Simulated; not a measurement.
# Hg2Pd2, PBE0: a self-consistent calculation at fixed positions

Program: an electronic-structure code (development build), plane waves with its own PAW datasets. The cell is strained, with displaced atoms. It was generated, and needn't be a real material.

## Input

Lengths are in Å, energies in eV and positions fractional. Keys for the starting density, mixing and convergence are left out.

```yaml
crystal:
  lattice:
    - [4.170934, -0.092207, 0.006362]
    - [-0.092207, 4.233312, -0.024268]
    - [0.005521, -0.021059, 3.774476]
  atoms:
    - { symbol: Hg, position: [0.007285, 0.991394, 0.958592] }
    - { symbol: Pd, position: [0.987857, 0.518689, 0.490588], spin: 1.0 }
    - { symbol: Pd, position: [0.507692, 0.999449, 0.498927], spin: 1.0 }
    - { symbol: Hg, position: [0.511012, 0.503351, 0.969102] }
kpoints:
  mp_grid: { grid: [3, 3, 3], shift: [0, 0, 0] }
magnetization:
  spin_polarized: true
scf:
  occupations: { method: fermi_dirac }
hamiltonian:
  pseudopotentials: { kind: paw }
  xc: pbe0
basis:
  ecutwfc: 420
```

## Result

The hybrid ran on the mesh above. Its free energy and density were then corrected to a 4×4×5 mesh, by adding the change that a PBE run showed between the two meshes.

- Free energy: -41577.9776 eV per cell, -10394.4944 eV per atom (its zero depends on the PAW datasets)
- Valence electrons: 76
- k-points at the start of the run: 14
- Spin: collinear, with every site's spin moment under 0.01 μB

Electrons near each atom are the smooth valence density's integral over a sphere (radii in Å: Hg 1.40, Pd 1.40). The spheres may overlap, only waves up to 11 Å⁻¹ are summed, and the values aren't ionic charges.

| Atom | Electrons |
|---|---|
| Hg 1 | 18.76 |
| Pd 2 | 17.40 |
| Pd 3 | 17.39 |
| Hg 4 | 18.75 |

Long-wave Fourier components of the smooth valence density, as its integral over the cell times exp(-iG·r), in electrons:

| h k l | d, Å | Re | Im |
|---|---|---|---|
| 0 1 0 | 4.230 | 0.08 | 2.90 |
| 1 0 0 | 4.168 | 0.00 | 2.14 |
| 0 0 1 | 3.774 | 1.29 | 5.71 |
| 1 -1 0 | 3.036 | 1.80 | -3.54 |
| 1 1 0 | 2.906 | 1.52 | -0.02 |
| 0 1 -1 | 2.832 | -0.15 | -1.82 |
| 1 0 1 | 2.801 | -0.09 | -0.92 |
| 0 1 1 | 2.801 | -0.42 | 0.85 |
| 1 0 -1 | 2.794 | -0.15 | -1.27 |
| 1 -1 1 | 2.377 | 37.9 | 4.92 |
| 1 -1 -1 | 2.354 | 37.0 | -5.06 |
| 1 1 -1 | 2.309 | 36.3 | -6.40 |
| 1 1 1 | 2.296 | 36.4 | 3.30 |
| 0 2 0 | 2.115 | 32.8 | -1.27 |

This state isn't known to be the ground state.
